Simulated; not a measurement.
# Nd2CdBi, PBE: a self-consistent calculation at fixed positions

Program: an electronic-structure code (development build), plane waves with its own PAW datasets. The cell is a known structure type with other elements put in, then strained and with its atoms displaced. It was generated, and needn't be a real material.

## Input

Lengths are in Å, energies in eV and positions fractional. Keys for the starting density, mixing and convergence are left out.

```yaml
crystal:
  lattice:
    - [0.072388, 3.961802, 4.000705]
    - [3.991372, 0.009901, 4.063192]
    - [3.939092, 3.972009, 0.062182]
  atoms:
    - { symbol: Nd, position: [0.465478, 0.52227, 0.514629] }
    - { symbol: Cd, position: [0.71486, 0.711065, 0.793009] }
    - { symbol: Bi, position: [0.993576, 0.943727, 0.989816] }
    - { symbol: Nd, position: [0.244128, 0.245933, 0.322467] }
kpoints:
  mp_grid: { grid: [4, 4, 4], shift: [0.5, 0.0, 0.0] }
magnetization:
  spin_polarized: false
scf:
  occupations: { method: fermi_dirac }
  lower_state_search: "off"
hamiltonian:
  pseudopotentials: { kind: paw }
  xc: pbe
basis:
  ecutwfc: 420
```

## Result

- Free energy: -35310.1601 eV per cell, -8827.5400 eV per atom (its zero depends on the PAW datasets)
- Energy extrapolated to zero smearing: -35309.5472 eV per cell
- Valence electrons: 63
- k-points at the start of the run: 32
- Spin: not polarised

Electrons near each atom are the smooth valence density's integral over a sphere (radii in Å: Nd 1.40, Cd 1.40, Bi 1.40). The spheres may overlap, only waves up to 11 Å⁻¹ are summed, and the values aren't ionic charges.

| Atom | Electrons |
|---|---|
| Nd 1 | 11.58 |
| Cd 2 | 18.71 |
| Bi 3 | 12.88 |
| Nd 4 | 11.62 |

Long-wave Fourier components of the smooth valence density, as its integral over the cell times exp(-iG·r), in electrons:

| h k l | d, Å | Re | Im |
|---|---|---|---|
| 1 1 1 | 4.632 | 7.35 | -2.26 |
| 0 1 0 | 4.617 | -2.95 | 11.7 |
| 0 0 1 | 4.536 | 1.60 | 8.91 |
| 1 0 0 | 4.521 | -1.60 | 4.89 |
| 1 1 0 | 3.999 | -4.69 | -3.02 |
| 1 0 1 | 3.962 | -4.91 | 6.56 |
| 0 1 1 | 3.928 | -5.88 | 6.16 |
| 1 2 1 | 2.847 | 28.5 | 7.75 |
| 0 1 -1 | 2.815 | 29.5 | 10.9 |
| 2 1 1 | 2.814 | 29.8 | 7.80 |
| 1 1 2 | 2.796 | 28.9 | -2.47 |
| 1 -1 0 | 2.782 | 31.1 | -0.37 |
| 1 0 -1 | 2.759 | 29.1 | 10.4 |
| 2 2 1 | 2.428 | -9.33 | 8.65 |

This state isn't known to be the ground state.
